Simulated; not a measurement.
# Co2Sb2S2, r2SCANh: a self-consistent calculation at fixed positions

Program: an electronic-structure code (development build), plane waves with its own PAW datasets. The cell is strained, with displaced atoms. It was generated, and needn't be a real material.

## Input

Lengths are in Å, energies in eV and positions fractional. Keys for the starting density, mixing and convergence are left out.

```yaml
crystal:
  lattice:
    - [4.771663, -0.000253, 0.000411]
    - [-0.000304, 5.730914, -0.000652]
    - [0.000304, -0.000402, 3.533065]
  atoms:
    - { symbol: Co, position: [0.328084, 0.967372, 0.974431] }
    - { symbol: Co, position: [0.712324, 0.485262, 0.428484] }
    - { symbol: Sb, position: [0.036751, 0.38679, 0.025532] }
    - { symbol: Sb, position: [0.956821, 0.855498, 0.575451] }
    - { symbol: S, position: [0.431068, 0.657341, 0.003158] }
    - { symbol: S, position: [0.520858, 0.119872, 0.523619] }
kpoints:
  mp_grid: { grid: [3, 2, 4], shift: [0, 0, 0] }
magnetization:
  spin_polarized: false
scf:
  occupations: { method: fermi_dirac, width: 0.0432 }
hamiltonian:
  pseudopotentials: { kind: paw }
  xc: r2scanh
basis:
  ecutwfc: 500
```

## Result

The hybrid ran on the mesh above. Its free energy and density were then corrected to a 4×3×5 mesh, by adding the change that an r2SCAN run showed between the two meshes.

- Free energy: -25069.0857 eV per cell, -4178.1810 eV per atom (its zero depends on the PAW datasets)
- Valence electrons: 76
- k-points at the start of the run: 14
- Spin: not polarised

Electrons near each atom are the smooth valence density's integral over a sphere (radii in Å: Co 1.39, Sb 1.40, S 1.32). The spheres may overlap, only waves up to 11 Å⁻¹ are summed, and the values aren't ionic charges.

| Atom | Electrons |
|---|---|
| Co 1 | 18.00 |
| Co 2 | 17.33 |
| Sb 3 | 13.39 |
| Sb 4 | 13.22 |
| S 5 | 6.08 |
| S 6 | 5.67 |

Long-wave Fourier components of the smooth valence density, as the integral over the cell of the density times exp(-iG·r), in electrons:

| h k l | d, Å | Re | Im |
|---|---|---|---|
| 0 1 0 | 5.731 | -1.22 | 4.14 |
| 1 0 0 | 4.772 | 4.08 | 0.60 |
| 1 -1 0 | 3.667 | -7.02 | -20.8 |
| 1 1 0 | 3.667 | -3.86 | -20.9 |
| 0 0 1 | 3.533 | 2.21 | -0.40 |
| 0 1 -1 | 3.008 | 13.6 | -15.8 |
| 0 1 1 | 3.007 | 4.13 | 6.98 |
| 0 2 0 | 2.865 | 22.0 | 19.4 |
| 1 0 1 | 2.840 | 3.53 | -24.4 |
| 1 0 -1 | 2.839 | -7.78 | -29.2 |
| 1 -1 1 | 2.545 | -17.2 | 15.9 |
| 1 1 -1 | 2.544 | -5.97 | -13.3 |
| 1 1 1 | 2.544 | -19.9 | -13.2 |
| 1 -1 -1 | 2.544 | -16.5 | 13.1 |

This state isn't known to be the ground state. Spin polarisation was switched off, and a magnetic state may lie much lower.
